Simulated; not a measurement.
# Na2N4P2, r2SCAN: a self-consistent calculation at fixed positions

Program: an electronic-structure code (development build), plane waves with its own PAW datasets. The cell matches entry 1537232 of the Crystallography Open Database, at 1.041 times its volume per atom.

## Input

Lengths are in Å, energies in eV and positions fractional. Keys for the starting density, mixing and convergence are left out.

```yaml
crystal:
  lattice:
    - [-2.519637, 2.519637, 3.535124]
    - [2.519637, -2.519637, 3.535124]
    - [2.519637, 2.519637, -3.535124]
  atoms:
    - { symbol: Na, position: [0.5, 0.5, 0.0] }
    - { symbol: Na, position: [0.25, 0.75, 0.5] }
    - { symbol: "N", position: [0.375, 0.2489, 0.3739] }
    - { symbol: "N", position: [0.7511, 0.125, 0.1261] }
    - { symbol: "N", position: [0.875, 0.0011, 0.6261] }
    - { symbol: "N", position: [0.9989, 0.625, 0.8739] }
    - { symbol: P, position: [0.0, 0.0, 0.0] }
    - { symbol: P, position: [0.75, 0.25, 0.5] }
kpoints:
  mp_grid: { grid: [5, 5, 5], shift: [0.5, 0.5, 0.5] }
magnetization:
  spin_polarized: false
scf:
  occupations: { method: fermi_dirac }
  lower_state_search: "off"
hamiltonian:
  pseudopotentials: { kind: paw }
  xc: r2scan
basis:
  ecutwfc: 500
```

## Result

- Free energy: -6041.1496 eV per cell, -755.1437 eV per atom (its zero depends on the PAW datasets)
- Energy extrapolated to zero smearing: -6041.1496 eV per cell
- Valence electrons: 48
- k-points at the start of the run: 18
- Spin: not polarised

Electrons near each atom are the smooth valence density's integral over a sphere (radii in Å: Na 1.40, N 1.02, P 1.39). The spheres may overlap, only waves up to 11 Å⁻¹ are summed, and the values aren't ionic charges.

| Atom | Electrons |
|---|---|
| Na 1 | 8.41 |
| Na 2 | 8.41 |
| N 3 | 5.32 |
| N 4 | 5.32 |
| N 5 | 5.32 |
| N 6 | 5.32 |
| P 7 | 7.39 |
| P 8 | 7.39 |

Long-wave Fourier components of the smooth valence density, as its integral over the cell times exp(-iG·r), in electrons:

| h k l | d, Å | Re | Im |
|---|---|---|---|
| 1 0 -1 | 4.104 | -0.61 | 0.61 |
| 0 1 0 | 4.104 | -0.61 | 0.61 |
| 0 1 -1 | 4.104 | -0.61 | -0.61 |
| 1 0 0 | 4.104 | -0.61 | -0.61 |
| 1 -1 1 | 2.520 | 8.22 | 0.00 |
| 1 -1 -1 | 2.520 | 8.22 | 0.00 |
| 0 2 -1 | 2.510 | 14.1 | -8.49 |
| 1 1 -2 | 2.510 | 14.1 | 8.49 |
| 2 0 -1 | 2.510 | 14.1 | -8.49 |
| 1 1 0 | 2.510 | 14.1 | 8.49 |
| 0 1 1 | 2.147 | -10.9 | -4.11 |
| 0 1 -2 | 2.147 | -4.11 | 10.9 |
| 1 0 1 | 2.147 | -4.11 | 10.9 |
| 1 0 -2 | 2.147 | -10.9 | -4.11 |

This state isn't known to be the ground state.
